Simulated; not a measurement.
# H2Co2F3, r2SCAN: a self-consistent calculation at fixed positions

Program: an electronic-structure code (development build), plane waves with its own PAW datasets. The cell is a known structure type with other elements put in, at an estimated volume. It was generated, and needn't be a real material.

## Input

Lengths are in Å, energies in eV and positions fractional. Keys for the starting density, mixing and convergence are left out.

```yaml
crystal:
  lattice:
    - [3.04522074, 0.0, 0.0]
    - [-1.52261037, 2.63724019, 0.0]
    - [0.0, 0.0, 7.61058412]
  atoms:
    - { symbol: H, position: [0.3333, 0.6667, 0.5666] }
    - { symbol: H, position: [0.6667, 0.3333, 0.4334] }
    - { symbol: Co, position: [0.6667, 0.3333, 0.8399] }
    - { symbol: Co, position: [0.3333, 0.6667, 0.1601] }
    - { symbol: F, position: [0.3333, 0.6667, 0.6949] }
    - { symbol: F, position: [0.6667, 0.3333, 0.3051] }
    - { symbol: F, position: [0.0, 0.0, 0.0] }
kpoints:
  mp_grid: { grid: [7, 7, 3], shift: [0.0, 0.0, 0.0] }
magnetization:
  spin_polarized: true
scf:
  occupations: { method: fermi_dirac, width: 0.1351 }
hamiltonian:
  pseudopotentials: { kind: paw }
  xc: r2scan
basis:
  ecutwfc: 500
```

## Result

- Free energy: -12718.4567 eV per cell, -1816.9224 eV per atom (its zero depends on the PAW datasets)
- Energy extrapolated to zero smearing: -12718.3999 eV per cell
- Valence electrons: 57
- k-points at the start of the run: 74 (the crystal's symmetry wasn't imposed)
- Spin: collinear
- Total spin moment of the cell: about 0.0 μB

Electrons near each atom are the smooth valence density's integral over a sphere (radii in Å: H 0.66, Co 1.39, F 0.96). The spheres may overlap, only waves up to 11 Å⁻¹ are summed, and the values aren't ionic charges. The spin moments are the program's own, from other spheres that don't overlap.

| Atom | Electrons | Spin moment, μB |
|---|---|---|
| H 1 | 0.99 | 0.00 |
| H 2 | 0.99 | 0.00 |
| Co 3 | 16.60 | -1.85 |
| Co 4 | 16.60 | 1.85 |
| F 5 | 6.90 | -0.02 |
| F 6 | 6.90 | 0.02 |
| F 7 | 6.83 | 0.00 |

Long-wave Fourier components of the smooth valence density, as its integral over the cell times exp(-iG·r), in electrons:

| h k l | d, Å | Re | Im |
|---|---|---|---|
| 0 0 1 | 7.611 | 17.8 | 0.00 |
| 0 0 2 | 3.805 | -14.1 | 0.00 |
| 0 1 0 | 2.637 | -12.2 | 0.00 |
| 1 0 0 | 2.637 | -12.2 | 0.00 |
| 1 -1 0 | 2.637 | -12.3 | 0.00 |
| 0 0 3 | 2.537 | -9.87 | 0.00 |
| 0 1 1 | 2.492 | 9.35 | 0.00 |
| 0 1 -1 | 2.492 | -7.92 | 0.00 |
| 1 0 1 | 2.492 | -7.92 | 0.00 |
| 1 0 -1 | 2.492 | 9.35 | 0.00 |
| 1 -1 1 | 2.492 | 9.35 | 0.00 |
| 1 -1 -1 | 2.492 | -7.92 | 0.00 |
| 0 1 2 | 2.168 | 33.3 | 0.00 |
| 0 1 -2 | 2.168 | -9.68 | 0.00 |

This state isn't known to be the ground state.
